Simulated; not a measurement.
# Cr4O6, r2SCAN0: a self-consistent calculation at fixed positions

Program: an electronic-structure code (development build), plane waves with its own PAW datasets. The cell matches entry 1011067 of the Crystallography Open Database, at 1.000 times its volume per atom.

## Input

Lengths are in Å, energies in eV and positions fractional. Keys for the starting density, mixing and convergence are left out.

```yaml
crystal:
  lattice:
    - [5.35, 0.0, 0.0]
    - [3.06863, 4.38246, 0.0]
    - [3.06863, 1.59743, 4.08096]
  atoms:
    - { symbol: Cr, position: [0.1, 0.1, 0.1] }
    - { symbol: Cr, position: [0.4, 0.4, 0.4] }
    - { symbol: Cr, position: [0.9, 0.9, 0.9] }
    - { symbol: Cr, position: [0.6, 0.6, 0.6] }
    - { symbol: O, position: [0.7, 0.8, 0.25] }
    - { symbol: O, position: [0.25, 0.7, 0.8] }
    - { symbol: O, position: [0.8, 0.25, 0.7] }
    - { symbol: O, position: [0.3, 0.2, 0.75] }
    - { symbol: O, position: [0.75, 0.3, 0.2] }
    - { symbol: O, position: [0.2, 0.75, 0.3] }
kpoints:
  mp_grid: { grid: [3, 3, 3], shift: [0, 0, 0] }
magnetization:
  spin_polarized: false
scf:
  occupations: { method: fermi_dirac, width: 0.1366 }
hamiltonian:
  pseudopotentials: { kind: paw }
  xc: r2scan0
basis:
  ecutwfc: 500
```

## Result

The hybrid ran on the mesh above. Its free energy and density were then corrected to a 5×5×5 mesh, by adding the change that an r2SCAN run showed between the two meshes.

- Free energy: -16901.8504 eV per cell, -1690.1850 eV per atom (its zero depends on the PAW datasets)
- Valence electrons: 92
- k-points at the start of the run: 6
- Spin: not polarised

Electrons near each atom are the smooth valence density's integral over a sphere (radii in Å: Cr 1.40, O 0.95). The spheres may overlap, only waves up to 11 Å⁻¹ are summed, and the values aren't ionic charges.

| Atom | Electrons |
|---|---|
| Cr 1 | 18.85 |
| Cr 2 | 18.85 |
| Cr 3 | 18.85 |
| Cr 4 | 18.85 |
| O 5 | 6.58 |
| O 6 | 6.58 |
| O 7 | 6.58 |
| O 8 | 6.58 |
| O 9 | 6.58 |
| O 10 | 6.58 |

Long-wave Fourier components of the smooth valence density, as its integral over the cell times exp(-iG·r), in electrons:

| h k l | d, Å | Re | Im |
|---|---|---|---|
| 0 1 1 | 3.620 | 21.9 | 0.00 |
| 1 0 1 | 3.620 | 21.9 | 0.00 |
| 1 1 0 | 3.620 | 21.9 | 0.00 |
| 1 2 1 | 2.659 | -35.0 | 0.00 |
| 1 1 2 | 2.659 | -35.0 | 0.00 |
| 2 1 1 | 2.659 | -35.0 | 0.00 |
| 1 0 -1 | 2.470 | 24.5 | 0.00 |
| 1 -1 0 | 2.470 | 24.5 | 0.00 |
| 0 1 -1 | 2.470 | 24.5 | 0.00 |
| 2 2 2 | 2.263 | -45.4 | 0.00 |
| 0 1 2 | 2.168 | -8.30 | 0.00 |
| 0 2 1 | 2.168 | 8.30 | 0.00 |
| 1 0 2 | 2.168 | 8.30 | 0.00 |
| 1 2 0 | 2.168 | -8.30 | 0.00 |

This state isn't known to be the ground state.
